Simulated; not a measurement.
# Sb4As2S4, a composed functional: a self-consistent calculation at fixed positions

Program: an electronic-structure code (development build), plane waves with its own PAW datasets. The cell is strained, with displaced atoms. It was generated, and needn't be a real material.

## Input

Lengths are in Å, energies in eV and positions fractional. Keys for the starting density, mixing and convergence are left out.

```yaml
crystal:
  lattice:
    - [0.040291, 3.925882, -0.012473]
    - [5.520564, -1.908239, 0.081214]
    - [-0.186048, 1.998053, -11.289559]
  atoms:
    - { symbol: Sb, position: [0.028231, 0.717195, 0.819368] }
    - { symbol: Sb, position: [0.120359, 0.305247, 0.173343] }
    - { symbol: Sb, position: [0.863299, 0.216982, 0.585067] }
    - { symbol: Sb, position: [0.097612, 0.773317, 0.430617] }
    - { symbol: As, position: [0.436499, 0.795816, 0.987274] }
    - { symbol: As, position: [0.605488, 0.241222, 0.0462] }
    - { symbol: S, position: [0.230262, 0.196017, 0.775549] }
    - { symbol: S, position: [0.623381, 0.771003, 0.222381] }
    - { symbol: S, position: [0.677716, 0.795246, 0.560902] }
    - { symbol: S, position: [0.414898, 0.23589, 0.420354] }
kpoints:
  mp_grid: { grid: [5, 3, 2], shift: [0.0, 0.0, 0.0] }
magnetization:
  spin_polarized: false
scf:
  occupations: { method: fermi_dirac }
  lower_state_search: "off"
hamiltonian:
  pseudopotentials: { kind: paw }
  xc: { exchange: b88, correlation: lyp }
basis:
  ecutwfc: 420
```

## Result

- Free energy: -39360.9158 eV per cell, -3936.0916 eV per atom (its zero depends on the PAW datasets)
- Energy extrapolated to zero smearing: -39360.8810 eV per cell
- Valence electrons: 114
- k-points at the start of the run: 16
- Spin: not polarised

Electrons near each atom are the smooth valence density's integral over a sphere (radii in Å: Sb 1.40, As 1.40, S 1.32). The spheres may overlap, only waves up to 11 Å⁻¹ are summed, and the values aren't ionic charges.

| Atom | Electrons |
|---|---|
| Sb 1 | 12.97 |
| Sb 2 | 13.16 |
| Sb 3 | 13.04 |
| Sb 4 | 13.37 |
| As 5 | 13.92 |
| As 6 | 14.27 |
| S 7 | 5.15 |
| S 8 | 5.13 |
| S 9 | 5.82 |
| S 10 | 5.30 |

Long-wave Fourier components of the smooth valence density, as its integral over the cell times exp(-iG·r), in electrons:

| h k l | d, Å | Re | Im |
|---|---|---|---|
| 0 0 1 | 11.279 | 7.46 | -2.08 |
| 0 0 2 | 5.640 | 19.6 | -6.50 |
| 0 1 0 | 5.537 | 5.92 | 0.14 |
| 0 1 -1 | 5.035 | 5.83 | -4.06 |
| 0 1 1 | 4.909 | -12.7 | 2.24 |
| 0 1 -2 | 4.016 | 42.4 | 1.97 |
| 0 1 2 | 3.890 | -24.8 | 2.99 |
| 0 0 3 | 3.760 | -9.37 | -7.39 |
| 1 0 0 | 3.676 | 6.66 | -4.01 |
| 1 0 1 | 3.671 | -25.7 | 3.43 |
| 1 -1 1 | 3.638 | -0.34 | -2.07 |
| 1 -1 0 | 3.619 | -15.5 | 0.27 |
| 1 0 -1 | 3.343 | -15.2 | -11.3 |
| 1 0 2 | 3.331 | -3.82 | 12.8 |

This state isn't known to be the ground state.
